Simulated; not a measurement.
# V2Na2F4O4, a composed functional: a self-consistent calculation at fixed positions

Program: an electronic-structure code (development build), plane waves with its own PAW datasets. The cell is strained, with displaced atoms. It was generated, and needn't be a real material.

## Input

Lengths are in Å, energies in eV and positions fractional. Keys for the starting density, mixing and convergence are left out.

```yaml
crystal:
  lattice:
    - [6.71558962, 0.00630367, -0.04464237]
    - [0.00358781, 3.69810611, 0.07143877]
    - [-2.68838102, 0.1304658, 7.20122043]
  atoms:
    - { symbol: V, position: [0.37006111, 0.19567805, 0.28233952] }
    - { symbol: V, position: [0.64006667, 0.75024871, 0.73201765] }
    - { symbol: Na, position: [0.15455428, 0.25947725, 0.71658514] }
    - { symbol: Na, position: [0.87306167, 0.76897447, 0.30189938] }
    - { symbol: F, position: [0.12330658, 0.25499696, 0.35636237] }
    - { symbol: F, position: [0.8767291, 0.76328209, 0.60309682] }
    - { symbol: F, position: [0.65171911, 0.25144634, 0.27128941] }
    - { symbol: F, position: [0.33991278, 0.73533207, 0.74703911] }
    - { symbol: O, position: [0.61766364, 0.20981147, 0.65719673] }
    - { symbol: O, position: [0.39740713, 0.77796456, 0.35461536] }
    - { symbol: O, position: [0.20630768, 0.25019382, 0.06493889] }
    - { symbol: O, position: [0.79020336, 0.72869577, 0.93275888] }
kpoints:
  mp_grid: { grid: [3, 5, 3], shift: [0.5, 0.0, 0.5] }
magnetization:
  spin_polarized: false
scf:
  occupations: { method: fermi_dirac }
  lower_state_search: "off"
hamiltonian:
  pseudopotentials: { kind: paw }
  xc: { exchange: { pbe: 0.6, rpbe: 0.4 }, correlation: lyp }
basis:
  ecutwfc: 420
```

## Result

- Free energy: -14333.3147 eV per cell, -1194.4429 eV per atom (its zero depends on the PAW datasets)
- Energy extrapolated to zero smearing: -14333.3146 eV per cell
- Valence electrons: 96
- k-points at the start of the run: 23
- Spin: not polarised

Electrons near each atom are the smooth valence density's integral over a sphere (radii in Å: V 1.40, Na 1.40, F 0.96, O 0.95). The spheres may overlap, only waves up to 11 Å⁻¹ are summed, and the values aren't ionic charges.

| Atom | Electrons |
|---|---|
| V 1 | 14.22 |
| V 2 | 14.02 |
| Na 3 | 8.32 |
| Na 4 | 8.29 |
| F 5 | 6.70 |
| F 6 | 6.66 |
| F 7 | 6.70 |
| F 8 | 6.68 |
| O 9 | 5.65 |
| O 10 | 5.77 |
| O 11 | 5.62 |
| O 12 | 5.80 |

Long-wave Fourier components of the smooth valence density, as its integral over the cell times exp(-iG·r), in electrons:

| h k l | d, Å | Re | Im |
|---|---|---|---|
| 0 0 1 | 7.179 | -14.8 | -0.45 |
| 1 0 0 | 6.275 | -8.17 | -0.24 |
| 1 0 -1 | 5.874 | 11.2 | -0.38 |
| 1 0 1 | 4.062 | -7.69 | -2.27 |
| 1 0 -2 | 3.743 | 10.6 | 3.47 |
| 0 1 0 | 3.696 | 4.79 | 0.44 |
| 0 0 2 | 3.590 | -37.3 | 4.66 |
| 2 0 -1 | 3.345 | -24.3 | 2.31 |
| 0 1 1 | 3.338 | -21.9 | -4.88 |
| 0 1 -1 | 3.237 | 16.0 | 3.05 |
| 1 1 0 | 3.206 | -27.2 | 0.18 |
| 1 -1 0 | 3.164 | 21.4 | -1.34 |
| 1 -1 -1 | 3.152 | 18.8 | -0.71 |
| 2 0 0 | 3.138 | -15.1 | 0.02 |

This state isn't known to be the ground state.
